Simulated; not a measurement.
# Ag3Bi3Se6, a composed functional: a self-consistent calculation at fixed positions

Program: an electronic-structure code (development build), plane waves with its own PAW datasets. The cell matches entry 9011023 of the Crystallography Open Database, at 0.987 times its volume per atom.

## Input

Lengths are in Å, energies in eV and positions fractional. Keys for the starting density, mixing and convergence are left out.

```yaml
crystal:
  lattice:
    - [4.161858, 0.0, 0.0]
    - [-2.080929, 3.604278, 0.0]
    - [0.0, 0.0, 19.584626]
  atoms:
    - { symbol: Ag, position: [0.0, 0.0, 0.0] }
    - { symbol: Bi, position: [0.0, 0.0, 0.5] }
    - { symbol: Ag, position: [0.33333, 0.66667, 0.672] }
    - { symbol: Ag, position: [0.66667, 0.33333, 0.328] }
    - { symbol: Bi, position: [0.33333, 0.66667, 0.163] }
    - { symbol: Bi, position: [0.66667, 0.33333, 0.837] }
    - { symbol: Se, position: [0.0, 0.0, 0.253] }
    - { symbol: Se, position: [0.0, 0.0, 0.747] }
    - { symbol: Se, position: [0.33333, 0.66667, 0.926] }
    - { symbol: Se, position: [0.66667, 0.33333, 0.074] }
    - { symbol: Se, position: [0.33333, 0.66667, 0.406] }
    - { symbol: Se, position: [0.66667, 0.33333, 0.594] }
kpoints:
  mp_grid: { grid: [5, 5, 1], shift: [0.0, 0.0, 0.5] }
magnetization:
  spin_polarized: false
scf:
  occupations: { method: fermi_dirac }
  lower_state_search: "off"
hamiltonian:
  pseudopotentials: { kind: paw }
  xc: { exchange: r2scan, correlation: pbesol }
basis:
  ecutwfc: 500
```

## Result

- Free energy: -93023.2091 eV per cell, -7751.9341 eV per atom (its zero depends on the PAW datasets)
- Energy extrapolated to zero smearing: -93023.2056 eV per cell
- Valence electrons: 198
- k-points at the start of the run: 5
- Spin: not polarised

Electrons near each atom are the smooth valence density's integral over a sphere (radii in Å: Ag 1.40, Bi 1.40, Se 1.40). The spheres may overlap, only waves up to 11 Å⁻¹ are summed, and the values aren't ionic charges.

| Atom | Electrons |
|---|---|
| Ag 1 | 17.99 |
| Bi 2 | 12.56 |
| Ag 3 | 17.94 |
| Ag 4 | 17.94 |
| Bi 5 | 12.57 |
| Bi 6 | 12.57 |
| Se 7 | 15.06 |
| Se 8 | 15.06 |
| Se 9 | 15.07 |
| Se 10 | 15.07 |
| Se 11 | 15.00 |
| Se 12 | 15.00 |

Long-wave Fourier components of the smooth valence density, as its integral over the cell times exp(-iG·r), in electrons:

| h k l | d, Å | Re | Im |
|---|---|---|---|
| 0 0 1 | 19.585 | 3.08 | 0.00 |
| 0 0 2 | 9.792 | -1.61 | 0.00 |
| 0 0 3 | 6.528 | 26.3 | 0.00 |
| 0 0 4 | 4.896 | 2.11 | 0.00 |
| 0 0 5 | 3.917 | -0.91 | 0.00 |
| 0 1 1 | 3.545 | -0.14 | 0.00 |
| 0 1 -1 | 3.545 | 11.3 | 0.00 |
| 1 0 1 | 3.545 | 11.3 | 0.00 |
| 1 0 -1 | 3.545 | -0.14 | 0.00 |
| 1 -1 1 | 3.545 | -0.14 | 0.00 |
| 1 -1 -1 | 3.545 | 11.3 | 0.00 |
| 1 0 2 | 3.382 | 1.09 | 0.00 |
| 1 0 -2 | 3.382 | -2.70 | 0.00 |
| 1 -1 2 | 3.382 | -2.70 | 0.00 |

This state isn't known to be the ground state.
